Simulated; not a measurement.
# CeCu5, PBEsol: a self-consistent calculation at fixed positions

Program: an electronic-structure code (development build), plane waves with its own PAW datasets. The cell matches entry 1524545 of the Crystallography Open Database, at 0.990 times its volume per atom.

## Input

Lengths are in Å, energies in eV and positions fractional. Keys for the starting density, mixing and convergence are left out.

```yaml
crystal:
  lattice:
    - [5.11369368, 0.0, 0.0]
    - [-2.55684684, 4.42859227, 0.0]
    - [0.0, 0.0, 4.11009018]
  atoms:
    - { symbol: Ce, position: [0.0, 0.0, 0.0] }
    - { symbol: Cu, position: [0.3333, 0.6667, 0.0] }
    - { symbol: Cu, position: [0.6666, 0.3333, 0.0] }
    - { symbol: Cu, position: [0.5, 0.0, 0.5] }
    - { symbol: Cu, position: [0.5, 0.5, 0.5] }
    - { symbol: Cu, position: [0.0, 0.5, 0.5] }
kpoints:
  mp_grid: { grid: [4, 4, 5], shift: [0.0, 0.0, 0.5] }
magnetization:
  spin_polarized: false
scf:
  occupations: { method: fermi_dirac }
  lower_state_search: "off"
hamiltonian:
  pseudopotentials: { kind: paw }
  xc: pbesol
basis:
  ecutwfc: 420
```

## Result

- Free energy: -39429.1184 eV per cell, -6571.5197 eV per atom (its zero depends on the PAW datasets)
- Energy extrapolated to zero smearing: -39428.9543 eV per cell
- Valence electrons: 107
- k-points at the start of the run: 21
- Spin: not polarised

Electrons near each atom are the smooth valence density's integral over a sphere (radii in Å: Ce 1.40, Cu 1.40). The spheres may overlap, only waves up to 11 Å⁻¹ are summed, and the values aren't ionic charges.

| Atom | Electrons |
|---|---|
| Ce 1 | 9.39 |
| Cu 2 | 18.71 |
| Cu 3 | 18.71 |
| Cu 4 | 18.71 |
| Cu 5 | 18.71 |
| Cu 6 | 18.71 |

Long-wave Fourier components of the smooth valence density, as its integral over the cell times exp(-iG·r), in electrons:

| h k l | d, Å | Re | Im |
|---|---|---|---|
| 0 1 0 | 4.429 | -25.9 | 0.00 |
| 1 0 0 | 4.429 | -25.9 | -0.01 |
| 1 -1 0 | 4.429 | -25.9 | -0.01 |
| 0 0 1 | 4.110 | -9.35 | 0.00 |
| 0 1 1 | 3.013 | 4.60 | 0.00 |
| 0 1 -1 | 3.013 | 4.60 | 0.00 |
| 1 0 1 | 3.013 | 4.59 | 0.00 |
| 1 0 -1 | 3.013 | 4.59 | 0.00 |
| 1 -1 1 | 3.013 | 4.59 | 0.00 |
| 1 -1 -1 | 3.013 | 4.59 | 0.00 |
| 1 1 0 | 2.557 | 16.6 | 0.01 |
| 1 -2 0 | 2.557 | 16.6 | 0.01 |
| 2 -1 0 | 2.557 | 16.6 | 0.02 |
| 0 2 0 | 2.214 | 26.7 | 0.00 |

This state isn't known to be the ground state.
